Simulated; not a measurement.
# Ca3Al7Ag2, a composed functional: a self-consistent calculation at fixed positions

Program: an electronic-structure code (development build), plane waves with its own PAW datasets. The cell is disordered. It was generated, and needn't be a real material.

## Input

Lengths are in Å, energies in eV and positions fractional. Keys for the starting density, mixing and convergence are left out.

```yaml
crystal:
  lattice:
    - [4.867434, -0.282475, -0.903345]
    - [-1.014552, 6.928722, -1.18784]
    - [1.168263, 0.42587, 7.073674]
  atoms:
    - { symbol: Ca, position: [0.700855, 0.574357, 0.373733] }
    - { symbol: Ca, position: [0.695187, 0.948972, 0.677318] }
    - { symbol: Al, position: [0.474944, 0.074815, 0.153855] }
    - { symbol: Al, position: [0.005029, 0.306699, 0.599605] }
    - { symbol: Al, position: [0.172447, 0.85899, 0.48919] }
    - { symbol: Al, position: [0.210256, 0.63288, 0.194529] }
    - { symbol: Al, position: [0.456249, 0.219319, 0.492753] }
    - { symbol: Al, position: [0.521199, 0.453429, 0.792682] }
    - { symbol: Al, position: [0.614018, 0.765952, 0.011393] }
    - { symbol: Ca, position: [0.085967, 0.676543, 0.817846] }
    - { symbol: Ag, position: [0.978587, 0.083185, 0.272762] }
    - { symbol: Ag, position: [0.140205, 0.201646, 0.926999] }
kpoints:
  mp_grid: { grid: [4, 3, 3], shift: [0.0, 0.5, 0.0] }
magnetization:
  spin_polarized: false
scf:
  occupations: { method: methfessel_paxton, width: 0.2521 }
  lower_state_search: "off"
hamiltonian:
  pseudopotentials: { kind: paw }
  xc:
    exchange: { pbe: { weight: 1.0, kappa: 0.957, mu: 0.1777 } }
    correlation: { pbe: { weight: 1.0, beta: 0.0874 } }
basis:
  ecutwfc: 420
```

## Result

- Free energy: -24226.1843 eV per cell, -2018.8487 eV per atom (its zero depends on the PAW datasets)
- Energy extrapolated to zero smearing: -24226.1828 eV per cell
- Valence electrons: 89
- k-points at the start of the run: 19
- Spin: not polarised

Electrons near each atom are the smooth valence density's integral over a sphere (radii in Å: Ca 1.40, Al 1.40, Ag 1.40). The spheres may overlap, only waves up to 11 Å⁻¹ are summed, and the values aren't ionic charges.

| Atom | Electrons |
|---|---|
| Ca 1 | 8.60 |
| Ca 2 | 8.67 |
| Al 3 | 2.12 |
| Al 4 | 2.17 |
| Al 5 | 2.25 |
| Al 6 | 2.08 |
| Al 7 | 2.30 |
| Al 8 | 2.10 |
| Al 9 | 2.27 |
| Ca 10 | 8.72 |
| Ag 11 | 18.18 |
| Ag 12 | 18.07 |

Long-wave Fourier components of the smooth valence density, as its integral over the cell times exp(-iG·r), in electrons:

| h k l | d, Å | Re | Im |
|---|---|---|---|
| 0 0 1 | 7.114 | 5.39 | -0.88 |
| 0 1 0 | 6.940 | 16.6 | -11.2 |
| 0 1 -1 | 5.344 | 6.91 | -4.54 |
| 1 0 0 | 4.885 | 24.7 | -2.23 |
| 0 1 1 | 4.661 | -3.28 | -15.5 |
| 1 -1 0 | 4.358 | 24.1 | 12.4 |
| 1 0 -1 | 4.116 | 1.36 | -12.6 |
| 1 0 1 | 3.944 | 16.9 | -22.9 |
| 1 -1 1 | 3.792 | 5.61 | -7.27 |
| 1 1 0 | 3.709 | 0.85 | -11.8 |
| 1 -1 -1 | 3.645 | 5.39 | 15.8 |
| 0 0 2 | 3.557 | -11.8 | 19.5 |
| 0 2 0 | 3.470 | -0.83 | -26.0 |
| 1 1 -1 | 3.444 | 6.49 | 12.3 |

This state isn't known to be the ground state.
